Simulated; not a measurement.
# Pt3In2Sr4, r2SCAN: a self-consistent calculation at fixed positions

Program: an electronic-structure code (development build), plane waves with its own PAW datasets. The cell is a crystal's, with a point defect. It was generated, and needn't be a real material.

## Input

Lengths are in Å, energies in eV and positions fractional. Keys for the starting density, mixing and convergence are left out.

```yaml
crystal:
  lattice:
    - [5.381015, 3.054768, 0.08448]
    - [5.274911, -2.872885, -0.067167]
    - [1.949599, -0.171166, -7.976496]
  atoms:
    - { symbol: Pt, position: [0.300912, 0.988448, 0.985648] }
    - { symbol: Pt, position: [0.719507, 0.003969, 0.015155] }
    - { symbol: Pt, position: [0.007623, 0.263997, 0.522449] }
    - { symbol: In, position: [0.168284, 0.853678, 0.75844] }
    - { symbol: In, position: [0.868635, 0.133418, 0.256087] }
    - { symbol: Sr, position: [0.524385, 0.198262, 0.632288] }
    - { symbol: Sr, position: [0.798049, 0.493164, 0.851565] }
    - { symbol: Sr, position: [0.50798, 0.784246, 0.354138] }
    - { symbol: Sr, position: [0.205832, 0.487049, 0.157916] }
kpoints:
  mp_grid: { grid: [4, 4, 3], shift: [0.5, 0.0, 0.0] }
magnetization:
  spin_polarized: false
scf:
  occupations: { method: fermi_dirac }
  lower_state_search: "off"
hamiltonian:
  pseudopotentials: { kind: paw }
  xc: r2scan
basis:
  ecutwfc: 500
```

## Result

- Free energy: -63061.2369 eV per cell, -7006.8041 eV per atom (its zero depends on the PAW datasets)
- Energy extrapolated to zero smearing: -63061.1713 eV per cell
- Valence electrons: 120
- k-points at the start of the run: 24
- Spin: not polarised

Electrons near each atom are the smooth valence density's integral over a sphere (radii in Å: Pt 1.40, In 1.40, Sr 1.40). The spheres may overlap, only waves up to 11 Å⁻¹ are summed, and the values aren't ionic charges.

| Atom | Electrons |
|---|---|
| Pt 1 | 17.02 |
| Pt 2 | 16.98 |
| Pt 3 | 17.02 |
| In 4 | 11.61 |
| In 5 | 11.51 |
| Sr 6 | 8.03 |
| Sr 7 | 8.07 |
| Sr 8 | 8.05 |
| Sr 9 | 8.04 |

Long-wave Fourier components of the smooth valence density, as its integral over the cell times exp(-iG·r), in electrons:

| h k l | d, Å | Re | Im |
|---|---|---|---|
| 0 0 1 | 7.972 | 15.8 | 1.50 |
| 1 0 0 | 5.243 | 9.71 | -0.24 |
| 1 1 0 | 5.173 | 5.21 | -16.5 |
| 0 1 0 | 5.039 | 31.6 | -14.4 |
| 1 1 1 | 4.903 | 2.13 | 14.5 |
| 0 1 1 | 4.603 | 16.3 | 15.3 |
| 1 0 1 | 4.539 | -3.16 | 0.30 |
| 1 0 -1 | 4.237 | -18.4 | -0.67 |
| 0 0 2 | 3.986 | 14.5 | -2.14 |
| 0 1 -1 | 3.983 | 22.9 | 14.8 |
| 1 1 -1 | 3.934 | -9.85 | 11.9 |
| 1 1 2 | 3.597 | -0.56 | -8.34 |
| 0 1 2 | 3.400 | 1.41 | -11.7 |
| 1 0 2 | 3.294 | -7.51 | -1.12 |

This state isn't known to be the ground state.
